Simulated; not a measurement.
# NaBa2ReO6, a composed functional: a self-consistent calculation at fixed positions

Program: an electronic-structure code (development build), plane waves with its own PAW datasets. The cell is strained, with displaced atoms. It was generated, and needn't be a real material.

## Input

Lengths are in Å, energies in eV and positions fractional. Keys for the starting density, mixing and convergence are left out.

```yaml
crystal:
  lattice:
    - [-0.097589, 4.263188, 3.988657]
    - [4.109492, 0.022766, 3.868301]
    - [4.227058, 4.260398, -0.0948]
  atoms:
    - { symbol: Na, position: [0.486747, 0.509459, 0.502079] }
    - { symbol: Ba, position: [0.247127, 0.261276, 0.238819] }
    - { symbol: Ba, position: [0.743941, 0.751001, 0.772619] }
    - { symbol: Re, position: [0.997719, 0.015664, 0.980217] }
    - { symbol: O, position: [0.762566, 0.245748, 0.216101] }
    - { symbol: O, position: [0.23746, 0.758322, 0.227925] }
    - { symbol: O, position: [0.22539, 0.768977, 0.807175] }
    - { symbol: O, position: [0.776742, 0.211782, 0.772815] }
    - { symbol: O, position: [0.218295, 0.229016, 0.775855] }
    - { symbol: O, position: [0.780618, 0.775366, 0.234042] }
kpoints:
  mp_grid: { grid: [4, 4, 4], shift: [0.0, 0.5, 0.0] }
magnetization:
  spin_polarized: false
scf:
  occupations: { method: fermi_dirac }
  lower_state_search: "off"
hamiltonian:
  pseudopotentials: { kind: paw }
  xc: { exchange: r2scan, correlation: pbesol }
basis:
  ecutwfc: 500
```

## Result

- Free energy: -27761.9213 eV per cell, -2776.1921 eV per atom (its zero depends on the PAW datasets)
- Energy extrapolated to zero smearing: -27761.9213 eV per cell
- Valence electrons: 80
- k-points at the start of the run: 32
- Spin: not polarised

Electrons near each atom are the smooth valence density's integral over a sphere (radii in Å: Na 1.40, Ba 1.40, Re 1.40, O 0.95). The spheres may overlap, only waves up to 11 Å⁻¹ are summed, and the values aren't ionic charges.

| Atom | Electrons |
|---|---|
| Na 1 | 8.62 |
| Ba 2 | 7.35 |
| Ba 3 | 7.35 |
| Re 4 | 15.48 |
| O 5 | 5.73 |
| O 6 | 5.71 |
| O 7 | 5.86 |
| O 8 | 5.81 |
| O 9 | 5.90 |
| O 10 | 5.81 |

Long-wave Fourier components of the smooth valence density, as its integral over the cell times exp(-iG·r), in electrons:

| h k l | d, Å | Re | Im |
|---|---|---|---|
| 1 0 0 | 4.871 | 8.13 | -0.47 |
| 0 0 1 | 4.865 | 10.8 | 0.90 |
| 1 1 1 | 4.713 | 8.70 | 0.02 |
| 0 1 0 | 4.679 | 6.79 | -0.40 |
| 1 0 1 | 4.250 | 17.6 | 1.88 |
| 0 1 1 | 4.213 | 18.3 | 2.23 |
| 1 1 0 | 3.972 | 18.1 | -0.03 |
| 1 1 2 | 2.999 | 13.6 | 0.90 |
| 1 -1 0 | 2.985 | 12.6 | 2.90 |
| 1 0 -1 | 2.969 | 13.3 | -1.41 |
| 2 1 1 | 2.911 | 12.7 | 0.84 |
| 0 1 -1 | 2.893 | 12.0 | -2.76 |
| 1 2 1 | 2.817 | 12.2 | 1.49 |
| 0 1 2 | 2.569 | -3.30 | 2.60 |

This state isn't known to be the ground state.
